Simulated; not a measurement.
# ScGe2, r2SCAN: a self-consistent calculation at fixed positions

Program: an electronic-structure code (development build), plane waves with its own PAW datasets. The cell is a known structure type with other elements put in, at an estimated volume, with no exact symmetry. It was generated, and needn't be a real material.

## Input

Lengths are in Å, energies in eV and positions fractional. Keys for the starting density, mixing and convergence are left out.

```yaml
crystal:
  lattice:
    - [1.83184093, 3.25381678, -0.01962505]
    - [-1.85183634, 3.26536163, -0.051234]
    - [0.03342292, -0.04325834, 3.90493895]
  atoms:
    - { symbol: Sc, position: [0.97002, 0.003835, 0.000368] }
    - { symbol: Ge, position: [0.332251, 0.360565, 0.490623] }
    - { symbol: Ge, position: [0.612298, 0.715001, 0.500945] }
kpoints:
  mp_grid: { grid: [6, 6, 5], shift: [0.0, 0.0, 0.0] }
magnetization:
  spin_polarized: false
scf:
  occupations: { method: tetrahedron }
  lower_state_search: "off"
hamiltonian:
  pseudopotentials: { kind: paw }
  xc: r2scan
basis:
  ecutwfc: 500
```

## Result

- Free energy: -10745.1580 eV per cell, -3581.7193 eV per atom (its zero depends on the PAW datasets)
- Valence electrons: 39
- k-points at the start of the run: 92
- Spin: not polarised

Electrons near each atom are the smooth valence density's integral over a sphere (radii in Å: Sc 1.40, Ge 1.40). The spheres may overlap, only waves up to 11 Å⁻¹ are summed, and the values aren't ionic charges.

| Atom | Electrons |
|---|---|
| Sc 1 | 9.60 |
| Ge 2 | 14.04 |
| Ge 3 | 14.03 |

Long-wave Fourier components of the smooth valence density, as its integral over the cell times exp(-iG·r), in electrons:

| h k l | d, Å | Re | Im |
|---|---|---|---|
| 0 0 1 | 3.904 | -14.4 | -0.60 |
| 1 1 0 | 3.259 | -1.64 | 1.66 |
| 0 1 0 | 3.215 | -1.98 | 1.96 |
| 1 0 0 | 3.199 | -6.12 | -0.98 |
| 1 1 -1 | 2.529 | 11.9 | 0.31 |
| 0 1 -1 | 2.514 | 13.2 | -2.24 |
| 1 0 1 | 2.479 | 15.5 | 3.07 |
| 1 1 1 | 2.475 | 12.7 | 0.57 |
| 1 0 -1 | 2.469 | 16.4 | 2.67 |
| 0 1 1 | 2.451 | 12.0 | -1.60 |
| 0 0 2 | 1.952 | 18.1 | 0.74 |
| 1 2 0 | 1.876 | 16.9 | -3.57 |
| 2 1 0 | 1.867 | 16.7 | 2.74 |
| 1 -1 0 | 1.842 | 15.6 | 6.05 |

This state isn't known to be the ground state.
